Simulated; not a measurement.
# Se6B2Tl2, HSE06: a self-consistent calculation at fixed positions

Program: an electronic-structure code (development build), plane waves with its own PAW datasets. The cell is strained, with displaced atoms. It was generated, and needn't be a real material.

## Input

Lengths are in Å, energies in eV and positions fractional. Keys for the starting density, mixing and convergence are left out.

```yaml
crystal:
  lattice:
    - [-2.823255, -0.075954, 6.434418]
    - [6.191096, -0.071544, 0.033163]
    - [1.613673, 6.039836, 3.131163]
  atoms:
    - { symbol: Se, position: [0.075209, 0.077136, 0.86941] }
    - { symbol: Se, position: [0.948508, 0.455519, 0.142434] }
    - { symbol: B, position: [0.725406, 0.809928, 0.04372] }
    - { symbol: B, position: [0.767299, 0.35148, 0.946868] }
    - { symbol: Se, position: [0.500379, 0.947717, 0.100064] }
    - { symbol: Se, position: [0.613579, 0.556072, 0.895977] }
    - { symbol: Se, position: [0.693077, 0.582013, 0.343353] }
    - { symbol: Se, position: [0.041894, 0.415898, 0.682471] }
    - { symbol: Tl, position: [0.112544, 0.103499, 0.342692] }
    - { symbol: Tl, position: [0.465205, 0.95102, 0.649293] }
kpoints:
  mp_grid: { grid: [2, 2, 2], shift: [0, 0, 0] }
magnetization:
  spin_polarized: false
scf:
  occupations: { method: fermi_dirac }
hamiltonian:
  pseudopotentials: { kind: paw }
  xc: hse06
basis:
  ecutwfc: 420
```

## Result

The hybrid ran on the mesh above. Its free energy and density were then corrected to a 3×4×3 mesh, by adding the change that a PBE run showed between the two meshes.

- Free energy: -56032.7219 eV per cell, -5603.2722 eV per atom (its zero depends on the PAW datasets)
- Valence electrons: 128
- k-points at the start of the run: 8
- Spin: not polarised

Electrons near each atom are the smooth valence density's integral over a sphere (radii in Å: Se 1.40, B 1.15, Tl 1.40). The spheres may overlap, only waves up to 11 Å⁻¹ are summed, and the values aren't ionic charges.

| Atom | Electrons |
|---|---|
| Se 1 | 15.10 |
| Se 2 | 15.01 |
| B 3 | 2.86 |
| B 4 | 2.85 |
| Se 5 | 15.14 |
| Se 6 | 15.22 |
| Se 7 | 15.00 |
| Se 8 | 15.12 |
| Tl 9 | 11.14 |
| Tl 10 | 11.13 |

Long-wave Fourier components of the smooth valence density, as its integral over the cell times exp(-iG·r), in electrons:

| h k l | d, Å | Re | Im |
|---|---|---|---|
| 0 0 1 | 6.110 | 20.2 | 0.51 |
| 1 0 0 | 5.782 | 7.41 | 12.5 |
| 1 0 1 | 5.625 | 8.59 | 11.8 |
| 1 -1 0 | 5.476 | 0.79 | 0.44 |
| 0 1 0 | 5.220 | -7.55 | -3.96 |
| 0 1 1 | 5.084 | 8.13 | 4.79 |
| 1 -1 1 | 4.088 | -11.8 | 1.89 |
| 1 -1 -1 | 4.068 | 10.0 | -1.61 |
| 1 1 1 | 3.609 | -1.28 | -0.74 |
| 1 0 -1 | 3.497 | -15.0 | 3.65 |
| 1 0 2 | 3.393 | -23.0 | 7.07 |
| 0 1 -1 | 3.366 | -4.30 | -1.45 |
| 2 -1 0 | 3.337 | 15.9 | 13.7 |
| 2 -1 1 | 3.311 | -15.3 | -9.42 |

This state isn't known to be the ground state.
